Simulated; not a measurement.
# Co2AlSn, a composed functional: a self-consistent calculation at fixed positions

Program: an electronic-structure code (development build), plane waves with its own PAW datasets. The cell is a known structure type with other elements put in, then strained and with its atoms displaced. It was generated, and needn't be a real material.

## Input

Lengths are in Å, energies in eV and positions fractional. Keys for the starting density, mixing and convergence are left out.

```yaml
crystal:
  lattice:
    - [-0.157713, 3.004907, 2.970617]
    - [2.843816, -0.091711, 2.904615]
    - [2.893879, 2.988967, -0.141774]
  atoms:
    - { symbol: Co, position: [0.239566, 0.267863, 0.250395] }
    - { symbol: Co, position: [0.767364, 0.72842, 0.781274] }
    - { symbol: Al, position: [0.990323, 0.992831, 0.029218] }
    - { symbol: Sn, position: [0.51792, 0.508465, 0.495342] }
kpoints:
  mp_grid: { grid: [5, 5, 5], shift: [0.5, 0.0, 0.0] }
magnetization:
  spin_polarized: false
scf:
  occupations: { method: cold, width: 0.0521 }
  lower_state_search: "off"
hamiltonian:
  pseudopotentials: { kind: paw }
  xc: { exchange: { rpw86: 0.17, b88: 0.83 }, correlation: pbesol }
basis:
  ecutwfc: 420
```

## Result

- Free energy: -16886.0842 eV per cell, -4221.5210 eV per atom (its zero depends on the PAW datasets)
- Energy extrapolated to zero smearing: -16886.0850 eV per cell
- Valence electrons: 51
- k-points at the start of the run: 63
- Spin: not polarised

Electrons near each atom are the smooth valence density's integral over a sphere (radii in Å: Co 1.39, Al 1.40, Sn 1.40). The spheres may overlap, only waves up to 11 Å⁻¹ are summed, and the values aren't ionic charges.

| Atom | Electrons |
|---|---|
| Co 1 | 16.95 |
| Co 2 | 16.96 |
| Al 3 | 2.42 |
| Sn 4 | 12.69 |

Long-wave Fourier components of the smooth valence density, as its integral over the cell times exp(-iG·r), in electrons:

| h k l | d, Å | Re | Im |
|---|---|---|---|
| 1 0 0 | 3.556 | -5.92 | 1.06 |
| 0 0 1 | 3.529 | -5.71 | -0.71 |
| 0 1 0 | 3.448 | -11.6 | 0.49 |
| 1 1 1 | 3.311 | -9.63 | 1.32 |
| 1 0 1 | 3.041 | -16.1 | 2.29 |
| 1 1 0 | 3.002 | -16.8 | -1.04 |
| 0 1 1 | 2.941 | -16.5 | 1.95 |
| 1 0 -1 | 2.179 | 26.3 | 0.78 |
| 0 1 -1 | 2.166 | 25.5 | 1.73 |
| 1 -1 0 | 2.154 | 25.6 | -1.01 |
| 2 1 1 | 2.108 | 24.9 | -3.96 |
| 1 1 2 | 2.075 | 24.4 | -4.61 |
| 1 2 1 | 2.031 | 24.3 | -2.88 |
| 1 1 -1 | 1.853 | -7.11 | 0.66 |

This state isn't known to be the ground state.
